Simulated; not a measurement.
# DyC3N3, revPBE: a self-consistent calculation at fixed positions

Program: an electronic-structure code (development build), plane waves with its own PAW datasets. The system is an isolated atom, molecule or cluster in a periodic box.

## Input

Lengths are in Å, energies in eV and positions fractional. Keys for the starting density, mixing and convergence are left out.

```yaml
crystal:
  lattice:
    - [15.772462, 0.0, 0.0]
    - [0.0, 12.976073, 0.0]
    - [0.0, 0.0, 15.80423]
  atoms:
    - { symbol: Dy, position: [0.454231425, 0.417183321, 0.502782806], spin: 5 }
    - { symbol: C, position: [0.455670476, 0.543581298, 0.388748067] }
    - { symbol: "N", position: [0.456744726, 0.59791886, 0.330128987] }
    - { symbol: C, position: [0.371493657, 0.489444592, 0.61651578] }
    - { symbol: "N", position: [0.330793904, 0.524974261, 0.669871013] }
    - { symbol: C, position: [0.599718418, 0.406395271, 0.55705849] }
    - { symbol: "N", position: [0.669206096, 0.40208114, 0.580506707] }
kpoints:
  mp_grid: { grid: [1, 1, 1], shift: [0.0, 0.0, 0.0] }
magnetization:
  spin_polarized: true
scf:
  occupations: { method: fermi_dirac, width: 0.0505 }
hamiltonian:
  pseudopotentials: { kind: paw }
  xc: revpbe
total_charge: -1
basis:
  ecutwfc: 420
```

## Result

- Free energy: -12525.7085 eV per cell, -1789.3869 eV per atom (its zero depends on the PAW datasets)
- Energy extrapolated to zero smearing: -12525.6893 eV per cell
- Valence electrons: 48
- k-points at the start of the run: 1
- Spin: collinear
- Total spin moment of the cell: about 4.0 μB

Electrons near each atom are the smooth valence density's integral over a sphere (radii in Å: Dy 1.40, C 1.06, N 1.02). The spheres may overlap, only waves up to 11 Å⁻¹ are summed, and the values aren't ionic charges. The spin moments are the program's own, from other spheres that don't overlap.

| Atom | Electrons | Spin moment, μB |
|---|---|---|
| Dy 1 | 17.86 | 4.24 |
| C 2 | 4.61 | 0.00 |
| N 3 | 5.23 | 0.00 |
| C 4 | 4.65 | 0.00 |
| N 5 | 5.25 | 0.00 |
| C 6 | 4.63 | 0.00 |
| N 7 | 5.25 | 0.00 |

Long-wave Fourier components of the smooth valence density, as its integral over the cell times exp(-iG·r), in electrons:

| h k l | d, Å | Re | Im |
|---|---|---|---|
| 0 0 1 | 15.804 | -38.6 | 4.40 |
| 1 0 0 | 15.773 | -38.4 | -8.50 |
| 0 1 0 | 12.976 | -41.2 | -9.97 |
| 1 0 1 | 11.164 | 32.6 | 5.14 |
| 1 0 -1 | 11.164 | 30.6 | 4.79 |
| 0 1 1 | 10.029 | 38.1 | 6.99 |
| 0 1 -1 | 10.029 | 27.8 | 15.8 |
| 1 1 0 | 10.021 | 35.7 | 16.3 |
| 1 -1 0 | 10.021 | 29.9 | 0.45 |
| 1 1 1 | 8.463 | -34.6 | -12.8 |
| 1 1 -1 | 8.463 | -22.5 | -15.9 |
| 1 -1 1 | 8.463 | -22.7 | 3.34 |
| 1 -1 -1 | 8.463 | -28.0 | 5.35 |
| 0 0 2 | 7.902 | 19.1 | -7.38 |

This state isn't known to be the ground state.
